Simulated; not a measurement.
# Ag2InLi, a composed functional: a self-consistent calculation at fixed positions

Program: an electronic-structure code (development build), plane waves with its own PAW datasets. The cell matches entry 1509646 of the Crystallography Open Database, at 0.992 times its volume per atom.

## Input

Lengths are in Å, energies in eV and positions fractional. Keys for the starting density, mixing and convergence are left out.

```yaml
crystal:
  lattice:
    - [0.0, 3.27550242, 3.27550242]
    - [3.27550242, 0.0, 3.27550242]
    - [3.27550242, 3.27550242, 0.0]
  atoms:
    - { symbol: Ag, position: [0.25, 0.25, 0.25] }
    - { symbol: Ag, position: [0.75, 0.75, 0.75] }
    - { symbol: In, position: [0.0, 0.0, 0.0] }
    - { symbol: Li, position: [0.5, 0.5, 0.5] }
kpoints:
  mp_grid: { grid: [5, 5, 5], shift: [0.0, 0.0, 0.0] }
magnetization:
  spin_polarized: false
scf:
  occupations: { method: fermi_dirac }
  lower_state_search: "off"
hamiltonian:
  pseudopotentials: { kind: paw }
  xc: { exchange: b88, correlation: pbe }
basis:
  ecutwfc: 420
```

## Result

- Free energy: -21040.8323 eV per cell, -5260.2081 eV per atom (its zero depends on the PAW datasets)
- Energy extrapolated to zero smearing: -21040.8098 eV per cell
- Valence electrons: 54
- k-points at the start of the run: 10
- Spin: not polarised

Electrons near each atom are the smooth valence density's integral over a sphere (radii in Å: Ag 1.40, In 1.40, Li 1.40). The spheres may overlap, only waves up to 11 Å⁻¹ are summed, and the values aren't ionic charges.

| Atom | Electrons |
|---|---|
| Ag 1 | 18.10 |
| Ag 2 | 18.10 |
| In 3 | 11.56 |
| Li 4 | 2.74 |

Long-wave Fourier components of the smooth valence density, as its integral over the cell times exp(-iG·r), in electrons:

| h k l | d, Å | Re | Im |
|---|---|---|---|
| 0 1 0 | 3.782 | 6.90 | 0.00 |
| 1 0 0 | 3.782 | 6.90 | 0.00 |
| 0 0 1 | 3.782 | 6.90 | 0.00 |
| 1 1 1 | 3.782 | 6.90 | 0.00 |
| 1 1 0 | 3.276 | -16.7 | 0.00 |
| 0 1 1 | 3.276 | -16.7 | 0.00 |
| 1 0 1 | 3.276 | -16.7 | 0.00 |
| 1 -1 0 | 2.316 | 27.3 | 0.00 |
| 0 1 -1 | 2.316 | 27.3 | 0.00 |
| 1 0 -1 | 2.316 | 27.3 | 0.00 |
| 1 2 1 | 2.316 | 27.3 | 0.00 |
| 2 1 1 | 2.316 | 27.3 | 0.00 |
| 1 1 2 | 2.316 | 27.3 | 0.00 |
| 0 2 1 | 1.975 | 3.16 | 0.00 |

This state isn't known to be the ground state.
